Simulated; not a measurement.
# Ag4C8Sr4, r2SCAN: a self-consistent calculation at fixed positions

Program: an electronic-structure code (development build), plane waves with its own PAW datasets. The cell is a known structure type with other elements put in, at an estimated volume. It was generated, and needn't be a real material.

## Input

Lengths are in Å, energies in eV and positions fractional. Keys for the starting density, mixing and convergence are left out.

```yaml
crystal:
  lattice:
    - [4.034892, 0.0, 0.0]
    - [0.0, 4.034892, 0.0]
    - [0.0, 0.0, 15.689247]
  atoms:
    - { symbol: Ag, position: [0.148, 0.1533, 0.594] }
    - { symbol: Ag, position: [0.8467, 0.148, 0.344] }
    - { symbol: Ag, position: [0.852, 0.8467, 0.094] }
    - { symbol: Ag, position: [0.1533, 0.852, 0.844] }
    - { symbol: C, position: [0.145, 0.165, 0.4605] }
    - { symbol: C, position: [0.835, 0.145, 0.2105] }
    - { symbol: C, position: [0.855, 0.835, 0.9605] }
    - { symbol: C, position: [0.165, 0.855, 0.7105] }
    - { symbol: C, position: [0.15, 0.647, 0.637] }
    - { symbol: C, position: [0.353, 0.15, 0.387] }
    - { symbol: C, position: [0.85, 0.353, 0.137] }
    - { symbol: C, position: [0.647, 0.85, 0.887] }
    - { symbol: Sr, position: [0.3485, 0.3517, 0.0] }
    - { symbol: Sr, position: [0.6483, 0.3485, 0.75] }
    - { symbol: Sr, position: [0.6515, 0.6483, 0.5] }
    - { symbol: Sr, position: [0.3517, 0.6515, 0.25] }
kpoints:
  mp_grid: { grid: [5, 5, 2], shift: [0.0, 0.0, 0.0] }
magnetization:
  spin_polarized: false
scf:
  occupations: { method: fermi_dirac, width: 0.0236 }
  lower_state_search: "off"
hamiltonian:
  pseudopotentials: { kind: paw }
  xc: r2scan
basis:
  ecutwfc: 500
```

## Result

- Free energy: -46643.1052 eV per cell, -2915.1941 eV per atom (its zero depends on the PAW datasets)
- Energy extrapolated to zero smearing: -46643.0987 eV per cell
- Valence electrons: 148
- k-points at the start of the run: 14
- Spin: not polarised

Electrons near each atom are the smooth valence density's integral over a sphere (radii in Å: Ag 1.40, C 1.06, Sr 1.40). The spheres may overlap, only waves up to 11 Å⁻¹ are summed, and the values aren't ionic charges.

| Atom | Electrons |
|---|---|
| Ag 1 | 18.55 |
| Ag 2 | 18.55 |
| Ag 3 | 18.55 |
| Ag 4 | 18.55 |
| C 5 | 4.02 |
| C 6 | 4.02 |
| C 7 | 4.02 |
| C 8 | 4.02 |
| C 9 | 4.01 |
| C 10 | 4.01 |
| C 11 | 4.01 |
| C 12 | 4.01 |
| Sr 13 | 8.09 |
| Sr 14 | 8.09 |
| Sr 15 | 8.09 |
| Sr 16 | 8.09 |

Long-wave Fourier components of the smooth valence density, as its integral over the cell times exp(-iG·r), in electrons:

| h k l | d, Å | Re | Im |
|---|---|---|---|
| 0 1 0 | 4.035 | 26.9 | 0.00 |
| 1 0 0 | 4.035 | 26.9 | 0.00 |
| 0 0 4 | 3.922 | -22.5 | -28.2 |
| 0 1 1 | 3.908 | -8.63 | 27.9 |
| 0 1 -1 | 3.908 | 8.63 | 27.9 |
| 1 0 1 | 3.908 | 27.9 | 8.63 |
| 1 0 -1 | 3.908 | -27.9 | 8.63 |
| 0 1 2 | 3.588 | -0.05 | 6.99 |
| 0 1 -2 | 3.588 | -0.05 | -6.99 |
| 1 0 2 | 3.588 | 0.05 | -6.99 |
| 1 0 -2 | 3.588 | 0.05 | 6.99 |
| 0 1 3 | 3.195 | 3.40 | -25.9 |
| 0 1 -3 | 3.195 | -3.40 | -25.9 |
| 1 0 3 | 3.195 | 25.9 | 3.40 |

This state isn't known to be the ground state.
